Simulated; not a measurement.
# O4Zr2, PBE: a self-consistent calculation at fixed positions

Program: an electronic-structure code (development build), plane waves with its own PAW datasets. The cell matches entry 1525705 of the Crystallography Open Database, at 1.000 times its volume per atom.

## Input

Lengths are in Å, energies in eV and positions fractional. Keys for the starting density, mixing and convergence are left out.

```yaml
crystal:
  lattice:
    - [3.5781, 0.0, 0.0]
    - [0.0, 3.5781, 0.0]
    - [0.0, 0.0, 5.1623]
  atoms:
    - { symbol: O, position: [0.0, 0.5, 0.0484] }
    - { symbol: O, position: [0.0, 0.5, 0.5484] }
    - { symbol: O, position: [0.5, 0.0, 0.4516] }
    - { symbol: O, position: [0.5, 0.0, 0.9516] }
    - { symbol: Zr, position: [0.0, 0.0, 0.0] }
    - { symbol: Zr, position: [0.5, 0.5, 0.5] }
kpoints:
  mp_grid: { grid: [5, 5, 4], shift: [0.0, 0.0, 0.0] }
magnetization:
  spin_polarized: false
scf:
  occupations: { method: gaussian, width: 0.0378 }
  lower_state_search: "off"
hamiltonian:
  pseudopotentials: { kind: paw }
  xc: pbe
basis:
  ecutwfc: 420
```

## Result

- Free energy: -10637.8920 eV per cell, -1772.9820 eV per atom (its zero depends on the PAW datasets)
- Energy extrapolated to zero smearing: -10637.8920 eV per cell
- Valence electrons: 48
- k-points at the start of the run: 18
- Spin: not polarised

Electrons near each atom are the smooth valence density's integral over a sphere (radii in Å: O 0.95, Zr 1.40). The spheres may overlap, only waves up to 11 Å⁻¹ are summed, and the values aren't ionic charges.

| Atom | Electrons |
|---|---|
| O 1 | 6.03 |
| O 2 | 6.03 |
| O 3 | 6.03 |
| O 4 | 6.03 |
| Zr 5 | 12.04 |
| Zr 6 | 12.04 |

Long-wave Fourier components of the smooth valence density, as its integral over the cell times exp(-iG·r), in electrons:

| h k l | d, Å | Re | Im |
|---|---|---|---|
| 0 1 1 | 2.941 | 11.6 | 0.00 |
| 0 1 -1 | 2.941 | 11.6 | 0.00 |
| 1 0 1 | 2.941 | 11.6 | 0.00 |
| 1 0 -1 | 2.941 | 11.6 | 0.00 |
| 0 0 2 | 2.581 | 23.9 | 0.00 |
| 1 1 0 | 2.530 | -6.65 | 0.00 |
| 1 -1 0 | 2.530 | -6.65 | 0.00 |
| 0 1 2 | 2.093 | 0.00 | 7.57 |
| 0 1 -2 | 2.093 | 0.00 | -7.57 |
| 1 0 2 | 2.093 | 0.00 | -7.57 |
| 1 0 -2 | 2.093 | 0.00 | 7.57 |
| 1 1 2 | 1.807 | -3.49 | 0.00 |
| 1 1 -2 | 1.807 | -3.49 | 0.00 |
| 1 -1 2 | 1.807 | -3.49 | 0.00 |

This state isn't known to be the ground state.
